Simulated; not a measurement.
# Na2Be2B2, a composed functional: a self-consistent calculation at fixed positions

Program: an electronic-structure code (development build), plane waves with its own PAW datasets. The cell is a known structure type with other elements put in, at an estimated volume. It was generated, and needn't be a real material.

## Input

Lengths are in Å, energies in eV and positions fractional. Keys for the starting density, mixing and convergence are left out.

```yaml
crystal:
  lattice:
    - [3.426913, 0.0, 0.0]
    - [-1.713456, 2.967796, 0.0]
    - [0.0, 0.0, 8.027229]
  atoms:
    - { symbol: Na, position: [0.0, 0.0, 0.0] }
    - { symbol: Na, position: [0.0, 0.0, 0.5] }
    - { symbol: Be, position: [0.3333, 0.6667, 0.75] }
    - { symbol: Be, position: [0.6666, 0.3333, 0.25] }
    - { symbol: B, position: [0.3333, 0.6667, 0.25] }
    - { symbol: B, position: [0.6666, 0.3333, 0.75] }
kpoints:
  mp_grid: { grid: [4, 4, 1], shift: [0, 0, 0] }
magnetization:
  spin_polarized: false
scf:
  occupations: { method: fermi_dirac }
hamiltonian:
  pseudopotentials: { kind: paw }
  xc:
    exchange: pbe
    correlation: pbe
    exx: [{ coeff: 0.295, omega: 0.96 }, { coeff: 0.059 }]
basis:
  ecutwfc: 420
```

## Result

The hybrid ran on the mesh above. Its free energy and density were then corrected to a 6×6×3 mesh, by adding the change that a PBE run showed between the two meshes.

- Free energy: -3465.5279 eV per cell, -577.5880 eV per atom (its zero depends on the PAW datasets)
- Valence electrons: 28
- k-points at the start of the run: 7
- Spin: not polarised

Electrons near each atom are the smooth valence density's integral over a sphere (radii in Å: Na 1.40, Be 1.31, B 1.15). The spheres may overlap, only waves up to 11 Å⁻¹ are summed, and the values aren't ionic charges.

| Atom | Electrons |
|---|---|
| Na 1 | 8.44 |
| Na 2 | 8.44 |
| Be 3 | 2.09 |
| Be 4 | 2.09 |
| B 5 | 2.54 |
| B 6 | 2.54 |

Long-wave Fourier components of the smooth valence density, as its integral over the cell times exp(-iG·r), in electrons:

| h k l | d, Å | Re | Im |
|---|---|---|---|
| 0 0 2 | 4.014 | 8.71 | 0.00 |
| 0 1 0 | 2.968 | 11.5 | 0.00 |
| 1 0 0 | 2.968 | 11.5 | 0.00 |
| 1 -1 0 | 2.968 | 11.5 | 0.00 |
| 0 1 1 | 2.784 | 1.25 | 0.00 |
| 0 1 -1 | 2.784 | -1.25 | 0.00 |
| 1 0 1 | 2.784 | -1.25 | 0.00 |
| 1 0 -1 | 2.784 | 1.25 | 0.00 |
| 1 -1 1 | 2.784 | 1.25 | 0.00 |
| 1 -1 -1 | 2.784 | -1.25 | 0.00 |
| 0 1 2 | 2.386 | 13.0 | 0.00 |
| 0 1 -2 | 2.386 | 13.0 | 0.00 |
| 1 0 2 | 2.386 | 13.0 | 0.00 |
| 1 0 -2 | 2.386 | 13.0 | 0.00 |

This state isn't known to be the ground state.
